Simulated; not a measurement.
# Au4Ca12, PBE: a self-consistent calculation at fixed positions

Program: an electronic-structure code (development build), plane waves with its own PAW datasets. The cell is a slab in vacuum. It was generated, and needn't be a real material.

## Input

Lengths are in Å, energies in eV and positions fractional. Keys for the starting density, mixing and convergence are left out.

```yaml
crystal:
  lattice:
    - [7.762924, 0.0, 0.0]
    - [-0.429842, -6.87303, 0.0]
    - [0.0, 0.0, 17.474092]
  atoms:
    - { symbol: Au, position: [0.333359, 0.977694, 0.490658] }
    - { symbol: Au, position: [0.071552, 0.441004, 0.22147] }
    - { symbol: Au, position: [0.869987, 0.597596, 0.488189] }
    - { symbol: Au, position: [0.605887, 0.081317, 0.239317] }
    - { symbol: Ca, position: [0.993761, 0.133959, 0.504733] }
    - { symbol: Ca, position: [0.439656, 0.647004, 0.240701] }
    - { symbol: Ca, position: [0.45811, 0.354288, 0.513659] }
    - { symbol: Ca, position: [0.903422, 0.893329, 0.221758] }
    - { symbol: Ca, position: [0.197816, 0.66775, 0.421857] }
    - { symbol: Ca, position: [0.317333, 0.151358, 0.336933] }
    - { symbol: Ca, position: [0.720328, 0.870747, 0.03087] }
    - { symbol: Ca, position: [0.824531, 0.334544, 0.121497] }
    - { symbol: Ca, position: [0.756525, 0.328714, 0.339482] }
    - { symbol: Ca, position: [0.614926, 0.908763, 0.413359] }
    - { symbol: Ca, position: [0.300291, 0.217425, 0.127723] }
    - { symbol: Ca, position: [0.166293, 0.657236, 0.043976] }
kpoints:
  mp_grid: { grid: [3, 3, 1], shift: [0.0, 0.5, 0.0] }
magnetization:
  spin_polarized: false
scf:
  occupations: { method: fermi_dirac, width: 0.0225 }
  lower_state_search: "off"
hamiltonian:
  pseudopotentials: { kind: paw }
  xc: pbe
basis:
  ecutwfc: 420
```

## Result

- Free energy: -74400.4990 eV per cell, -4650.0312 eV per atom (its zero depends on the PAW datasets)
- Energy extrapolated to zero smearing: -74400.4850 eV per cell
- Valence electrons: 196
- k-points at the start of the run: 5
- Spin: not polarised

Electrons near each atom are the smooth valence density's integral over a sphere (radii in Å: Au 1.40, Ca 1.40). The spheres may overlap, only waves up to 11 Å⁻¹ are summed, and the values aren't ionic charges.

| Atom | Electrons |
|---|---|
| Au 1 | 17.98 |
| Au 2 | 17.82 |
| Au 3 | 17.75 |
| Au 4 | 17.92 |
| Ca 5 | 8.33 |
| Ca 6 | 8.35 |
| Ca 7 | 8.40 |
| Ca 8 | 8.40 |
| Ca 9 | 8.52 |
| Ca 10 | 8.47 |
| Ca 11 | 8.27 |
| Ca 12 | 8.46 |
| Ca 13 | 8.48 |
| Ca 14 | 8.52 |
| Ca 15 | 8.36 |
| Ca 16 | 8.29 |

Long-wave Fourier components of the smooth valence density, as its integral over the cell times exp(-iG·r), in electrons:

| h k l | d, Å | Re | Im |
|---|---|---|---|
| 0 0 1 | 17.474 | -44.4 | -102 |
| 0 0 2 | 8.737 | 18.7 | -4.69 |
| 1 0 0 | 7.748 | 1.60 | -0.61 |
| 1 0 1 | 7.083 | 11.5 | 8.82 |
| 1 0 -1 | 7.083 | 3.64 | 5.60 |
| 0 1 0 | 6.873 | 6.43 | -8.27 |
| 0 1 1 | 6.396 | -23.1 | -2.40 |
| 0 1 -1 | 6.396 | 7.26 | 0.59 |
| 0 0 3 | 5.825 | -49.4 | 1.63 |
| 1 0 2 | 5.797 | 5.38 | -20.9 |
| 1 0 -2 | 5.797 | 6.47 | 3.40 |
| 0 1 2 | 5.402 | -5.96 | 32.9 |
| 0 1 -2 | 5.402 | 13.7 | 16.4 |
| 1 -1 0 | 5.309 | -35.6 | -5.07 |

This state isn't known to be the ground state.
